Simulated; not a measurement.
# Mg2S2O8Al2Y6H4, a composed functional: a self-consistent calculation at fixed positions

Program: an electronic-structure code (development build), plane waves with its own PAW datasets. The cell is a stack of two films. It was generated, and needn't be a real material.

## Input

Lengths are in Å, energies in eV and positions fractional. Keys for the starting density, mixing and convergence are left out.

```yaml
crystal:
  lattice:
    - [4.980109, -0.0008, 0.002317]
    - [-0.001105, 6.874051, 0.001444]
    - [0.005779, 0.002608, 12.426744]
  atoms:
    - { symbol: Mg, position: [0.802809, 0.169185, 0.03219] }
    - { symbol: Mg, position: [0.799275, 0.71834, 0.043314] }
    - { symbol: S, position: [0.265115, 0.92993, 0.158504] }
    - { symbol: S, position: [0.920524, 0.456391, 0.237244] }
    - { symbol: O, position: [0.449176, 0.135466, 0.128012] }
    - { symbol: O, position: [0.727768, 0.641483, 0.276333] }
    - { symbol: O, position: [0.740388, 0.268753, 0.283003] }
    - { symbol: O, position: [0.428281, 0.759147, 0.124515] }
    - { symbol: O, position: [0.256214, 0.942098, 0.275477] }
    - { symbol: O, position: [0.903824, 0.424134, 0.124307] }
    - { symbol: O, position: [0.167688, 0.435299, 0.286489] }
    - { symbol: O, position: [0.984619, 0.955568, 0.103588] }
    - { symbol: Al, position: [0.319774, 0.490906, 0.839762] }
    - { symbol: Al, position: [0.815524, 0.267958, 0.479227] }
    - { symbol: "Y", position: [0.275128, 0.016098, 0.594271] }
    - { symbol: "Y", position: [0.79758, 0.736786, 0.725129] }
    - { symbol: "Y", position: [0.27372, 0.507744, 0.55831] }
    - { symbol: "Y", position: [0.783761, 0.264752, 0.771269] }
    - { symbol: "Y", position: [0.782539, 0.799988, 0.41913] }
    - { symbol: "Y", position: [0.322734, 0.9644, 0.900182] }
    - { symbol: H, position: [0.534663, 0.985409, 0.732326] }
    - { symbol: H, position: [0.052482, 0.75765, 0.565954] }
    - { symbol: H, position: [0.517984, 0.780038, 0.566348] }
    - { symbol: H, position: [0.069535, 0.986553, 0.752997] }
kpoints:
  mp_grid: { grid: [4, 3, 2], shift: [0.0, 0.0, 0.0] }
magnetization:
  spin_polarized: false
scf:
  occupations: { method: gaussian, width: 0.018 }
  lower_state_search: "off"
hamiltonian:
  pseudopotentials: { kind: paw }
  xc: { exchange: r2scan, correlation: pbe }
basis:
  ecutwfc: 500
```

## Result

- Free energy: -34513.9322 eV per cell, -1438.0805 eV per atom (its zero depends on the PAW datasets)
- Energy extrapolated to zero smearing: -34513.9314 eV per cell
- Valence electrons: 156
- k-points at the start of the run: 14
- Spin: not polarised

Electrons near each atom are the smooth valence density's integral over a sphere (radii in Å: Mg 1.40, S 1.32, O 0.95, Al 1.40, Y 1.40, H 0.66). The spheres may overlap, only waves up to 11 Å⁻¹ are summed, and the values aren't ionic charges.

| Atom | Electrons |
|---|---|
| Mg 1 | 9.21 |
| Mg 2 | 8.95 |
| S 3 | 8.93 |
| S 4 | 9.48 |
| O 5 | 5.67 |
| O 6 | 5.81 |
| O 7 | 5.71 |
| O 8 | 5.94 |
| O 9 | 5.94 |
| O 10 | 6.08 |
| O 11 | 6.04 |
| O 12 | 5.95 |
| Al 13 | 1.83 |
| Al 14 | 1.82 |
| Y 15 | 8.89 |
| Y 16 | 8.80 |
| Y 17 | 8.84 |
| Y 18 | 8.78 |
| Y 19 | 8.80 |
| Y 20 | 8.74 |
| H 21 | 0.71 |
| H 22 | 0.73 |
| H 23 | 0.71 |
| H 24 | 0.70 |

Long-wave Fourier components of the smooth valence density, as its integral over the cell times exp(-iG·r), in electrons:

| h k l | d, Å | Re | Im |
|---|---|---|---|
| 0 0 1 | 12.427 | 12.6 | -18.3 |
| 0 1 0 | 6.874 | 12.3 | 10.2 |
| 0 0 2 | 6.213 | -9.56 | -24.5 |
| 0 1 1 | 6.016 | 15.1 | 1.11 |
| 0 1 -1 | 6.014 | 11.6 | -10.8 |
| 1 0 0 | 4.980 | 8.99 | 13.9 |
| 1 0 1 | 4.624 | 6.12 | 6.95 |
| 1 0 -1 | 4.621 | -1.91 | 17.6 |
| 0 1 2 | 4.610 | 12.2 | 2.31 |
| 0 1 -2 | 4.609 | 8.14 | 10.1 |
| 0 0 3 | 4.142 | -0.92 | -5.15 |
| 1 -1 0 | 4.034 | -9.65 | -11.5 |
| 1 1 0 | 4.032 | -8.85 | -17.1 |
| 1 0 2 | 3.888 | -7.81 | -5.49 |

This state isn't known to be the ground state.
